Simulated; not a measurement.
# Hf2Co4, PBE: a self-consistent calculation at fixed positions

Program: an electronic-structure code (development build), plane waves with its own PAW datasets. The cell matches entry 1524140 of the Crystallography Open Database, at 0.993 times its volume per atom.

## Input

Lengths are in Å, energies in eV and positions fractional. Keys for the starting density, mixing and convergence are left out.

```yaml
crystal:
  lattice:
    - [0.0, 3.441368, 3.441368]
    - [3.441368, 0.0, 3.441368]
    - [3.441368, 3.441368, 0.0]
  atoms:
    - { symbol: Hf, position: [0.0, 0.0, 0.0] }
    - { symbol: Hf, position: [0.25, 0.25, 0.25] }
    - { symbol: Co, position: [0.625, 0.625, 0.625] }
    - { symbol: Co, position: [0.125, 0.625, 0.625] }
    - { symbol: Co, position: [0.625, 0.625, 0.125] }
    - { symbol: Co, position: [0.625, 0.125, 0.625] }
kpoints:
  mp_grid: { grid: [5, 5, 5], shift: [0.0, 0.0, 0.0] }
magnetization:
  spin_polarized: false
scf:
  occupations: { method: fermi_dirac }
  lower_state_search: "off"
hamiltonian:
  pseudopotentials: { kind: paw }
  xc: pbe
basis:
  ecutwfc: 420
```

## Result

- Free energy: -51949.6199 eV per cell, -8658.2700 eV per atom (its zero depends on the PAW datasets)
- Energy extrapolated to zero smearing: -51949.4778 eV per cell
- Valence electrons: 120
- k-points at the start of the run: 10
- Spin: not polarised

Electrons near each atom are the smooth valence density's integral over a sphere (radii in Å: Hf 1.40, Co 1.39). The spheres may overlap, only waves up to 11 Å⁻¹ are summed, and the values aren't ionic charges.

| Atom | Electrons |
|---|---|
| Hf 1 | 24.05 |
| Hf 2 | 24.05 |
| Co 3 | 17.16 |
| Co 4 | 17.16 |
| Co 5 | 17.16 |
| Co 6 | 17.16 |

Long-wave Fourier components of the smooth valence density, as its integral over the cell times exp(-iG·r), in electrons:

| h k l | d, Å | Re | Im |
|---|---|---|---|
| 0 0 1 | 3.974 | 0.18 | -0.18 |
| 0 1 0 | 3.974 | 0.18 | -0.18 |
| 1 0 0 | 3.974 | 0.18 | -0.18 |
| 1 1 1 | 3.974 | 0.18 | 0.18 |
| 0 1 -1 | 2.433 | 29.5 | 0.00 |
| 1 0 -1 | 2.433 | 29.5 | 0.00 |
| 1 1 2 | 2.433 | 29.5 | 0.00 |
| 1 2 1 | 2.433 | 29.5 | 0.00 |
| 1 -1 0 | 2.433 | 29.5 | 0.00 |
| 2 1 1 | 2.433 | 29.5 | 0.00 |
| 0 1 2 | 2.075 | 26.6 | 26.6 |
| 0 2 1 | 2.075 | 26.6 | 26.6 |
| 1 0 2 | 2.075 | 26.6 | 26.6 |
| 1 1 -1 | 2.075 | 26.6 | -26.6 |

This state isn't known to be the ground state.
